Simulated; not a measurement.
# Bi4Pt6S4, a composed functional: a self-consistent calculation at fixed positions

Program: an electronic-structure code (development build), plane waves with its own PAW datasets. The cell is a known structure type with other elements put in, at an estimated volume, with no exact symmetry. It was generated, and needn't be a real material.

## Input

Lengths are in Å, energies in eV and positions fractional. Keys for the starting density, mixing and convergence are left out.

```yaml
crystal:
  lattice:
    - [-4.18600607, 4.22335619, 4.25145911]
    - [4.21697898, -4.219569, 4.27864582]
    - [4.22110234, 4.25466628, -4.24767291]
  atoms:
    - { symbol: Bi, position: [0.50808, 0.020652, 0.512798] }
    - { symbol: Bi, position: [0.975126, 0.969915, 0.004085] }
    - { symbol: Bi, position: [0.000545, 0.492326, 0.495181] }
    - { symbol: Bi, position: [0.495831, 0.510288, 0.004024] }
    - { symbol: Pt, position: [0.254722, 0.548741, 0.342279] }
    - { symbol: Pt, position: [0.735474, 0.933073, 0.23744] }
    - { symbol: Pt, position: [0.296819, 0.2316, 0.499302] }
    - { symbol: Pt, position: [0.20386, 0.747418, 0.973859] }
    - { symbol: Pt, position: [0.534911, 0.275452, 0.243211] }
    - { symbol: Pt, position: [0.978663, 0.224039, 0.791703] }
    - { symbol: S, position: [0.948024, 0.475564, 0.948197] }
    - { symbol: S, position: [0.999843, 0.989657, 0.544761] }
    - { symbol: S, position: [0.527021, 0.541418, 0.55531] }
    - { symbol: S, position: [0.468006, 0.991452, 0.914238] }
kpoints:
  mp_grid: { grid: [3, 3, 3], shift: [0.0, 0.5, 0.0] }
magnetization:
  spin_polarized: false
scf:
  occupations: { method: cold, width: 0.1381 }
  lower_state_search: "off"
hamiltonian:
  pseudopotentials: { kind: paw }
  xc: { exchange: { rpw86: 0.1, b88: 0.9 }, correlation: pbe }
basis:
  ecutwfc: 420
```

## Result

- Free energy: -128809.7541 eV per cell, -9200.6967 eV per atom (its zero depends on the PAW datasets)
- Energy extrapolated to zero smearing: -128809.7509 eV per cell
- Valence electrons: 192
- k-points at the start of the run: 14
- Spin: not polarised

Electrons near each atom are the smooth valence density's integral over a sphere (radii in Å: Bi 1.40, Pt 1.40, S 1.32). The spheres may overlap, only waves up to 11 Å⁻¹ are summed, and the values aren't ionic charges.

| Atom | Electrons |
|---|---|
| Bi 1 | 12.85 |
| Bi 2 | 12.77 |
| Bi 3 | 12.85 |
| Bi 4 | 12.79 |
| Pt 5 | 17.26 |
| Pt 6 | 17.11 |
| Pt 7 | 17.27 |
| Pt 8 | 17.21 |
| Pt 9 | 16.99 |
| Pt 10 | 17.74 |
| S 11 | 6.26 |
| S 12 | 5.77 |
| S 13 | 5.88 |
| S 14 | 5.32 |

Long-wave Fourier components of the smooth valence density, as its integral over the cell times exp(-iG·r), in electrons:

| h k l | d, Å | Re | Im |
|---|---|---|---|
| 0 1 0 | 6.021 | 0.93 | -17.7 |
| 1 0 0 | 6.016 | -1.97 | -21.0 |
| 0 1 -1 | 6.011 | 0.14 | 22.4 |
| 0 0 1 | 6.005 | -3.24 | -19.8 |
| 1 0 -1 | 5.977 | 6.40 | -18.6 |
| 1 -1 0 | 5.956 | -0.36 | 18.3 |
| 1 1 -1 | 4.265 | 2.93 | -9.12 |
| 1 -1 1 | 4.239 | 2.23 | -5.99 |
| 1 -1 -1 | 4.219 | 5.91 | 2.45 |
| 1 1 0 | 3.487 | 5.60 | 28.4 |
| 1 0 1 | 3.477 | 14.5 | 32.9 |
| 0 2 -1 | 3.475 | -20.0 | 25.6 |
| 0 1 1 | 3.472 | 11.1 | 25.3 |
| 1 1 -2 | 3.468 | -1.38 | -10.8 |

This state isn't known to be the ground state.
